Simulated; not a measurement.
# Br2H2I2, PBE: a self-consistent calculation at fixed positions

Program: an electronic-structure code (development build), plane waves with its own PAW datasets. The cell is a known structure type with other elements put in, at an estimated volume. It was generated, and needn't be a real material.

## Input

Lengths are in Å, energies in eV and positions fractional. Keys for the starting density, mixing and convergence are left out.

```yaml
crystal:
  lattice:
    - [4.218609, 0.0, 0.0]
    - [0.0, 4.218609, 0.0]
    - [0.0, 0.0, 9.265188]
  atoms:
    - { symbol: Br, position: [0.0, 0.5, 0.16] }
    - { symbol: Br, position: [0.5, 0.0, 0.84] }
    - { symbol: H, position: [0.0, 0.0, 0.0] }
    - { symbol: H, position: [0.5, 0.5, 0.0] }
    - { symbol: I, position: [0.0, 0.5, 0.675] }
    - { symbol: I, position: [0.5, 0.0, 0.325] }
kpoints:
  mp_grid: { grid: [4, 4, 2], shift: [0.5, 0.5, 0.5] }
magnetization:
  spin_polarized: false
scf:
  occupations: { method: fermi_dirac }
  lower_state_search: "off"
hamiltonian:
  pseudopotentials: { kind: paw }
  xc: pbe
basis:
  ecutwfc: 420
```

## Result

- Free energy: -20618.8911 eV per cell, -3436.4818 eV per atom (its zero depends on the PAW datasets)
- Energy extrapolated to zero smearing: -20618.7602 eV per cell
- Valence electrons: 50
- k-points at the start of the run: 3
- Spin: not polarised

Electrons near each atom are the smooth valence density's integral over a sphere (radii in Å: Br 1.40, H 0.66, I 1.40). The spheres may overlap, only waves up to 11 Å⁻¹ are summed, and the values aren't ionic charges.

| Atom | Electrons |
|---|---|
| Br 1 | 5.78 |
| Br 2 | 5.78 |
| H 3 | 0.40 |
| H 4 | 0.40 |
| I 5 | 14.89 |
| I 6 | 14.89 |

Long-wave Fourier components of the smooth valence density, as its integral over the cell times exp(-iG·r), in electrons:

| h k l | d, Å | Re | Im |
|---|---|---|---|
| 0 0 1 | 9.265 | -5.80 | 0.00 |
| 0 0 2 | 4.633 | -18.1 | 0.00 |
| 0 1 1 | 3.839 | 0.00 | -14.8 |
| 0 1 -1 | 3.839 | 0.00 | 14.8 |
| 1 0 1 | 3.839 | 0.00 | 14.8 |
| 1 0 -1 | 3.839 | 0.00 | -14.8 |
| 0 1 2 | 3.119 | 0.00 | 22.1 |
| 0 1 -2 | 3.119 | 0.00 | -22.1 |
| 1 0 2 | 3.119 | 0.00 | -22.1 |
| 1 0 -2 | 3.119 | 0.00 | 22.1 |
| 0 0 3 | 3.088 | 15.7 | 0.00 |
| 1 1 0 | 2.983 | -24.5 | 0.00 |
| 1 -1 0 | 2.983 | -24.5 | 0.00 |
| 1 1 1 | 2.840 | 7.03 | 0.00 |

This state isn't known to be the ground state.
